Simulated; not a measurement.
# RbTa3O10Nb2, PBE: a self-consistent calculation at fixed positions

Program: an electronic-structure code (development build), plane waves with its own PAW datasets. The cell is disordered. It was generated, and needn't be a real material.

## Input

Lengths are in Å, energies in eV and positions fractional. Keys for the starting density, mixing and convergence are left out.

```yaml
crystal:
  lattice:
    - [5.597792, -1.57118, 0.360116]
    - [-0.058474, 5.840067, -0.851702]
    - [-1.06575, -0.62957, 6.414925]
  atoms:
    - { symbol: Rb, position: [0.412511, 0.454878, 0.393229] }
    - { symbol: Ta, position: [0.602178, 0.519914, 0.883876] }
    - { symbol: Ta, position: [0.175521, 0.880138, 0.349026] }
    - { symbol: Ta, position: [0.876912, 0.306714, 0.129773] }
    - { symbol: O, position: [0.238565, 0.44829, 0.011104] }
    - { symbol: O, position: [0.219187, 0.523352, 0.78053] }
    - { symbol: O, position: [0.387697, 0.03651, 0.690752] }
    - { symbol: O, position: [0.495162, 0.816265, 0.737835] }
    - { symbol: O, position: [0.42248, 0.731164, 0.132349] }
    - { symbol: O, position: [0.381047, 0.891472, 0.96231] }
    - { symbol: O, position: [0.779329, 0.668267, 0.231461] }
    - { symbol: O, position: [0.855888, 0.426217, 0.502625] }
    - { symbol: Nb, position: [0.027153, 0.798821, 0.745579] }
    - { symbol: Nb, position: [0.699895, 0.01056, 0.411733] }
    - { symbol: O, position: [0.767031, 0.021862, 0.759572] }
    - { symbol: O, position: [0.940399, 0.356649, 0.796256] }
kpoints:
  mp_grid: { grid: [3, 4, 3], shift: [0.5, 0.5, 0.0] }
magnetization:
  spin_polarized: false
scf:
  occupations: { method: fermi_dirac }
  lower_state_search: "off"
hamiltonian:
  pseudopotentials: { kind: paw }
  xc: pbe
basis:
  ecutwfc: 420
```

## Result

- Free energy: -47813.2616 eV per cell, -2988.3288 eV per atom (its zero depends on the PAW datasets)
- Energy extrapolated to zero smearing: -47813.0644 eV per cell
- Valence electrons: 134
- k-points at the start of the run: 18
- Spin: not polarised

Electrons near each atom are the smooth valence density's integral over a sphere (radii in Å: Rb 1.40, Ta 1.40, O 0.95, Nb 1.40). The spheres may overlap, only waves up to 11 Å⁻¹ are summed, and the values aren't ionic charges.

| Atom | Electrons |
|---|---|
| Rb 1 | 7.68 |
| Ta 2 | 10.93 |
| Ta 3 | 10.99 |
| Ta 4 | 10.95 |
| O 5 | 5.60 |
| O 6 | 5.60 |
| O 7 | 5.55 |
| O 8 | 5.57 |
| O 9 | 5.64 |
| O 10 | 5.51 |
| O 11 | 5.63 |
| O 12 | 5.55 |
| Nb 13 | 11.20 |
| Nb 14 | 11.22 |
| O 15 | 5.56 |
| O 16 | 5.52 |

Long-wave Fourier components of the smooth valence density, as its integral over the cell times exp(-iG·r), in electrons:

| h k l | d, Å | Re | Im |
|---|---|---|---|
| 0 0 1 | 6.280 | 4.05 | 9.47 |
| 1 0 0 | 5.522 | -1.85 | 5.08 |
| 0 1 0 | 5.451 | -4.39 | 14.7 |
| 0 1 -1 | 4.800 | -12.6 | -0.69 |
| 1 -1 0 | 4.675 | -17.5 | 8.53 |
| 1 0 -1 | 4.488 | -6.96 | -4.06 |
| 1 -1 1 | 3.953 | 0.60 | 5.96 |
| 1 0 1 | 3.874 | 0.31 | -4.61 |
| 0 1 1 | 3.661 | -18.2 | 0.90 |
| 1 -1 -1 | 3.575 | 0.01 | 11.4 |
| 1 1 0 | 3.388 | 8.36 | -8.65 |
| 1 1 -1 | 3.364 | 7.34 | -7.87 |
| 0 0 2 | 3.140 | -16.5 | 13.4 |
| 0 1 -2 | 3.103 | -3.86 | -13.5 |

This state isn't known to be the ground state.
